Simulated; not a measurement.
# SiH2V, a composed functional: a self-consistent calculation at fixed positions

Program: an electronic-structure code (development build), plane waves with its own PAW datasets. The cell is a known structure type with other elements put in, then strained and with its atoms displaced. It was generated, and needn't be a real material.

## Input

Lengths are in Å, energies in eV and positions fractional. Keys for the starting density, mixing and convergence are left out.

```yaml
crystal:
  lattice:
    - [-0.121486, 2.684436, 2.611322]
    - [2.710285, -0.056167, 2.546003]
    - [2.684723, 2.593556, -0.030605]
  atoms:
    - { symbol: Si, position: [0.504059, 0.503564, 0.478113] }
    - { symbol: H, position: [0.2525, 0.270746, 0.220146] }
    - { symbol: H, position: [0.725239, 0.744476, 0.754775] }
    - { symbol: V, position: [0.000877, 0.00032, 0.0105], spin: 2.0 }
kpoints:
  mp_grid: { grid: [6, 6, 6], shift: [0, 0, 0] }
magnetization:
  spin_polarized: true
scf:
  occupations: { method: gaussian, width: 0.0618 }
hamiltonian:
  pseudopotentials: { kind: paw }
  xc:
    exchange: pbe
    correlation: pbe
    exx: { coeff: 0.245, omega: 0.118 }
basis:
  ecutwfc: 420
```

## Result

- Free energy: -3576.6204 eV per cell, -894.1551 eV per atom (its zero depends on the PAW datasets)
- Energy extrapolated to zero smearing: -3576.6201 eV per cell
- Valence electrons: 19
- k-points at the start of the run: 112
- Spin: collinear
- Total spin moment of the cell: about 2.4 μB

Electrons near each atom are the smooth valence density's integral over a sphere (radii in Å: Si 1.40, H 0.66, V 1.40). The spheres may overlap, only waves up to 11 Å⁻¹ are summed, and the values aren't ionic charges. The spin moments are the program's own, from other spheres that don't overlap.

| Atom | Electrons | Spin moment, μB |
|---|---|---|
| Si 1 | 3.38 | -0.05 |
| H 2 | 0.53 | -0.03 |
| H 3 | 0.53 | -0.04 |
| V 4 | 12.11 | 2.01 |

Long-wave Fourier components of the smooth valence density, as its integral over the cell times exp(-iG·r), in electrons:

| h k l | d, Å | Re | Im |
|---|---|---|---|
| 1 0 0 | 3.188 | 7.36 | -0.03 |
| 0 1 0 | 3.085 | 7.27 | 0.02 |
| 0 0 1 | 3.051 | 7.46 | -0.75 |
| 1 1 1 | 3.006 | 7.35 | -0.75 |
| 0 1 1 | 2.754 | 7.51 | -0.50 |
| 1 0 1 | 2.664 | 7.19 | -0.65 |
| 1 1 0 | 2.593 | 6.95 | -0.11 |
| 1 -1 0 | 1.968 | 6.34 | 0.07 |
| 1 0 -1 | 1.922 | 6.07 | 0.33 |
| 2 1 1 | 1.869 | 5.78 | -0.30 |
| 1 1 2 | 1.865 | 5.83 | -0.61 |
| 1 2 1 | 1.855 | 5.79 | -0.36 |
| 0 1 -1 | 1.847 | 5.69 | 0.26 |
| 1 -1 -1 | 1.691 | 4.85 | 0.24 |

This state isn't known to be the ground state.
